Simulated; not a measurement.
# Mn2O2, a composed functional: a self-consistent calculation at fixed positions

Program: an electronic-structure code (development build), plane waves with its own PAW datasets. The cell is strained, with displaced atoms. It was generated, and needn't be a real material.

## Input

Lengths are in Å, energies in eV and positions fractional. Keys for the starting density, mixing and convergence are left out.

```yaml
crystal:
  lattice:
    - [-2.268819, 0.025931, 2.271103]
    - [2.245362, -0.039072, 2.247646]
    - [-0.065003, 4.52309, -0.013141]
  atoms:
    - { symbol: Mn, position: [0.985241, 0.002353, 0.994235], spin: 4.5 }
    - { symbol: Mn, position: [0.49711, 0.499947, 0.524499], spin: -4.5 }
    - { symbol: O, position: [0.024829, 0.997519, 0.501151] }
    - { symbol: O, position: [0.493524, 0.509179, 0.981018] }
kpoints:
  mp_grid: { grid: [6, 6, 4], shift: [0, 0, 0] }
magnetization:
  spin_polarized: true
scf:
  occupations: { method: fermi_dirac, width: 0.0346 }
hamiltonian:
  pseudopotentials: { kind: paw }
  xc:
    exchange: pbe
    correlation: pbe
    exx: { coeff: 0.377, omega: 0.184 }
basis:
  ecutwfc: 420
```

## Result

- Free energy: -8933.2807 eV per cell, -2233.3202 eV per atom (its zero depends on the PAW datasets)
- Energy extrapolated to zero smearing: -8933.2807 eV per cell
- Valence electrons: 42
- k-points at the start of the run: 76
- Spin: collinear
- Total spin moment of the cell: about 0.0 μB

Electrons near each atom are the smooth valence density's integral over a sphere (radii in Å: Mn 1.40, O 0.95). The spheres may overlap, only waves up to 11 Å⁻¹ are summed, and the values aren't ionic charges. The spin moments are the program's own, from other spheres that don't overlap.

| Atom | Electrons | Spin moment, μB |
|---|---|---|
| Mn 1 | 14.00 | 4.35 |
| Mn 2 | 14.09 | -4.19 |
| O 3 | 5.72 | -0.07 |
| O 4 | 5.73 | 0.06 |

Long-wave Fourier components of the smooth valence density, as its integral over the cell times exp(-iG·r), in electrons:

| h k l | d, Å | Re | Im |
|---|---|---|---|
| 0 0 1 | 4.522 | 0.09 | 3.04 |
| 1 0 0 | 3.210 | -0.10 | -0.14 |
| 0 1 0 | 3.176 | 0.00 | 0.19 |
| 1 0 1 | 2.638 | 10.7 | -0.05 |
| 0 1 -1 | 2.630 | 10.7 | 1.62 |
| 1 0 -1 | 2.598 | 10.6 | 3.09 |
| 0 1 1 | 2.570 | 10.6 | -1.52 |
| 0 0 2 | 2.261 | 23.7 | -1.18 |
| 1 1 0 | 2.259 | 24.1 | 0.26 |
| 1 -1 0 | 2.256 | 24.0 | 0.81 |
| 1 -1 1 | 2.042 | -0.03 | 3.41 |
| 1 1 -1 | 2.026 | 0.11 | -1.02 |
| 1 1 1 | 2.016 | 0.04 | 2.69 |
| 1 -1 -1 | 1.996 | 0.14 | -0.34 |

This state isn't known to be the ground state.
